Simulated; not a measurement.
# V2I4O2, r2SCAN +U: a self-consistent calculation at fixed positions

Program: an electronic-structure code (development build), plane waves with its own PAW datasets. The cell is a known structure type with other elements put in, at an estimated volume. It was generated, and needn't be a real material.

## Input

Lengths are in Å, energies in eV and positions fractional. Keys for the starting density, mixing and convergence are left out.

```yaml
crystal:
  lattice:
    - [0.0, 3.88018193, 0.0]
    - [7.68693558, -1.94009096, 0.0]
    - [1.98425936, 0.0, -7.23337347]
  atoms:
    - { symbol: V, position: [0.00031, 0.00062, 0.7074] }
    - { symbol: V, position: [0.99969, 0.99938, 0.2926] }
    - { symbol: I, position: [0.12782, 0.25564, 0.9322] }
    - { symbol: I, position: [0.87218, 0.74436, 0.0678] }
    - { symbol: I, position: [0.15473, 0.30946, 0.4143] }
    - { symbol: I, position: [0.84527, 0.69054, 0.5857] }
    - { symbol: O, position: [0.4977, 0.9954, 0.707] }
    - { symbol: O, position: [0.5023, 0.0046, 0.293] }
kpoints:
  mp_grid: { grid: [5, 3, 3], shift: [0.5, 0.5, 0.0] }
magnetization:
  spin_polarized: true
scf:
  occupations: { method: fermi_dirac, width: 0.0445 }
hamiltonian:
  pseudopotentials: { kind: paw }
  xc: r2scan
  hubbard:
    projectors: all-electron-ortho-atomic
    sites: [{ species: V, l: d, u: 6.48, j: 0.85 }]
basis:
  ecutwfc: 500
```

## Result

- Free energy: -37079.5490 eV per cell, -4634.9436 eV per atom (its zero depends on the PAW datasets)
- Energy extrapolated to zero smearing: -37079.5401 eV per cell
- Valence electrons: 106
- k-points at the start of the run: 23
- Spin: collinear
- Total spin moment of the cell: about 2.0 μB

Electrons near each atom are the smooth valence density's integral over a sphere (radii in Å: V 1.40, I 1.40, O 0.95). The spheres may overlap, only waves up to 11 Å⁻¹ are summed, and the values aren't ionic charges. The spin moments are the program's own, from other spheres that don't overlap.

| Atom | Electrons | Spin moment, μB |
|---|---|---|
| V 1 | 12.22 | 1.80 |
| V 2 | 12.22 | 1.80 |
| I 3 | 15.07 | -0.30 |
| I 4 | 15.07 | -0.30 |
| I 5 | 15.11 | -0.24 |
| I 6 | 15.11 | -0.24 |
| O 7 | 5.57 | -0.68 |
| O 8 | 5.57 | -0.68 |

Long-wave Fourier components of the smooth valence density, as the integral over the cell of the density times exp(-iG·r), in electrons:

| h k l | d, Å | Re | Im |
|---|---|---|---|
| 0 1 0 | 7.413 | 22.7 | 0.00 |
| 0 0 1 | 7.233 | -7.64 | 0.00 |
| 0 1 1 | 6.037 | -2.84 | 0.00 |
| 0 1 -1 | 4.604 | 1.11 | 0.00 |
| 1 0 0 | 3.754 | 38.8 | 0.00 |
| 1 -1 0 | 3.754 | 38.8 | 0.00 |
| 0 2 1 | 3.723 | -6.95 | 0.00 |
| 0 2 0 | 3.707 | -12.4 | 0.00 |
| 0 1 2 | 3.654 | 7.95 | 0.00 |
| 0 0 2 | 3.617 | 2.10 | 0.00 |
| 1 0 1 | 3.427 | -1.47 | 0.00 |
| 1 -1 -1 | 3.427 | -1.47 | 0.00 |
| 1 0 -1 | 3.244 | 3.64 | 0.00 |
| 1 -1 1 | 3.244 | 3.64 | 0.00 |

This state isn't known to be the ground state.
